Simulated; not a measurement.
# K2LiAlCF5, PBE: a self-consistent calculation at fixed positions

Program: an electronic-structure code (development build), plane waves with its own PAW datasets. The cell is a crystal's, with a point defect. It was generated, and needn't be a real material.

## Input

Lengths are in Å, energies in eV and positions fractional. Keys for the starting density, mixing and convergence are left out.

```yaml
crystal:
  lattice:
    - [-0.000463, 3.801557, 3.795533]
    - [3.7931, -0.001755, 3.796825]
    - [3.797843, 3.807592, -0.006498]
  atoms:
    - { symbol: K, position: [0.289414, 0.206235, 0.277145] }
    - { symbol: K, position: [0.768101, 0.73071, 0.756026] }
    - { symbol: Li, position: [0.471008, 0.507847, 0.520892] }
    - { symbol: Al, position: [0.019857, 0.009999, 0.975404] }
    - { symbol: C, position: [0.784336, 0.215886, 0.221795] }
    - { symbol: F, position: [0.235236, 0.733495, 0.252499] }
    - { symbol: F, position: [0.234915, 0.760194, 0.816086] }
    - { symbol: F, position: [0.764585, 0.210964, 0.804395] }
    - { symbol: F, position: [0.22946, 0.218416, 0.805117] }
    - { symbol: F, position: [0.745136, 0.778455, 0.240969] }
kpoints:
  mp_grid: { grid: [4, 4, 4], shift: [0.5, 0.5, 0.0] }
magnetization:
  spin_polarized: false
scf:
  occupations: { method: fermi_dirac }
  lower_state_search: "off"
hamiltonian:
  pseudopotentials: { kind: paw }
  xc: pbe
basis:
  ecutwfc: 420
```

## Result

- Free energy: -8113.3046 eV per cell, -811.3305 eV per atom (its zero depends on the PAW datasets)
- Energy extrapolated to zero smearing: -8113.2449 eV per cell
- Valence electrons: 63
- k-points at the start of the run: 32
- Spin: not polarised

Electrons near each atom are the smooth valence density's integral over a sphere (radii in Å: K 1.40, Li 1.40, Al 1.40, C 1.06, F 0.96). The spheres may overlap, only waves up to 11 Å⁻¹ are summed, and the values aren't ionic charges.

| Atom | Electrons |
|---|---|
| K 1 | 8.00 |
| K 2 | 7.96 |
| Li 3 | 3.36 |
| Al 4 | 7.32 |
| C 5 | 3.54 |
| F 6 | 6.77 |
| F 7 | 6.88 |
| F 8 | 6.83 |
| F 9 | 6.85 |
| F 10 | 6.75 |

Long-wave Fourier components of the smooth valence density, as its integral over the cell times exp(-iG·r), in electrons:

| h k l | d, Å | Re | Im |
|---|---|---|---|
| 0 0 1 | 4.395 | 5.76 | 2.34 |
| 0 1 0 | 4.387 | 4.35 | 3.61 |
| 1 0 0 | 4.385 | 1.23 | -3.44 |
| 1 1 1 | 4.385 | 5.46 | 2.50 |
| 1 0 1 | 3.805 | 0.64 | 2.81 |
| 1 1 0 | 3.799 | 0.15 | 1.12 |
| 0 1 1 | 3.796 | 7.05 | -1.35 |
| 0 1 -1 | 2.692 | -1.22 | -0.38 |
| 1 1 2 | 2.689 | 5.84 | 0.88 |
| 1 0 -1 | 2.687 | 5.06 | -2.41 |
| 2 1 1 | 2.686 | -2.37 | -3.89 |
| 1 -1 0 | 2.686 | 3.57 | -0.40 |
| 1 2 1 | 2.683 | 4.52 | 4.53 |
| 1 0 2 | 2.296 | 2.81 | 2.06 |

This state isn't known to be the ground state.
